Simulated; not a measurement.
# TlSc3B, PBE: a self-consistent calculation at fixed positions

Program: an electronic-structure code (development build), plane waves with its own PAW datasets. The cell matches entry 1511325 of the Crystallography Open Database, at 1.038 times its volume per atom.

## Input

Lengths are in Å, energies in eV and positions fractional. Keys for the starting density, mixing and convergence are left out.

```yaml
crystal:
  lattice:
    - [4.576895, 0.0, 0.0]
    - [0.0, 4.576895, 0.0]
    - [0.0, 0.0, 4.576895]
  atoms:
    - { symbol: Tl, position: [0.0, 0.0, 0.0] }
    - { symbol: Sc, position: [0.0, 0.5, 0.5] }
    - { symbol: Sc, position: [0.5, 0.0, 0.5] }
    - { symbol: Sc, position: [0.5, 0.5, 0.0] }
    - { symbol: B, position: [0.5, 0.5, 0.5] }
kpoints:
  mp_grid: { grid: [4, 4, 4], shift: [0.0, 0.0, 0.0] }
magnetization:
  spin_polarized: false
scf:
  occupations: { method: fermi_dirac }
  lower_state_search: "off"
hamiltonian:
  pseudopotentials: { kind: paw }
  xc: pbe
basis:
  ecutwfc: 420
```

## Result

- Free energy: -18009.1903 eV per cell, -3601.8381 eV per atom (its zero depends on the PAW datasets)
- Energy extrapolated to zero smearing: -18009.1184 eV per cell
- Valence electrons: 49
- k-points at the start of the run: 10
- Spin: not polarised

Electrons near each atom are the smooth valence density's integral over a sphere (radii in Å: Tl 1.40, Sc 1.40, B 1.15). The spheres may overlap, only waves up to 11 Å⁻¹ are summed, and the values aren't ionic charges.

| Atom | Electrons |
|---|---|
| Tl 1 | 11.44 |
| Sc 2 | 9.66 |
| Sc 3 | 9.66 |
| Sc 4 | 9.66 |
| B 5 | 3.02 |

Long-wave Fourier components of the smooth valence density, as its integral over the cell times exp(-iG·r), in electrons:

| h k l | d, Å | Re | Im |
|---|---|---|---|
| 0 0 1 | 4.577 | -0.98 | 0.00 |
| 0 1 0 | 4.577 | -0.98 | 0.00 |
| 1 0 0 | 4.577 | -0.98 | 0.00 |
| 0 1 1 | 3.236 | 2.55 | 0.00 |
| 0 1 -1 | 3.236 | 2.55 | 0.00 |
| 1 0 1 | 3.236 | 2.55 | 0.00 |
| 1 0 -1 | 3.236 | 2.55 | 0.00 |
| 1 1 0 | 3.236 | 2.55 | 0.00 |
| 1 -1 0 | 3.236 | 2.55 | 0.00 |
| 1 1 1 | 2.643 | 21.6 | 0.00 |
| 1 1 -1 | 2.643 | 21.6 | 0.00 |
| 1 -1 1 | 2.643 | 21.6 | 0.00 |
| 1 -1 -1 | 2.643 | 21.6 | 0.00 |
| 0 0 2 | 2.288 | 20.0 | 0.00 |

This state isn't known to be the ground state.
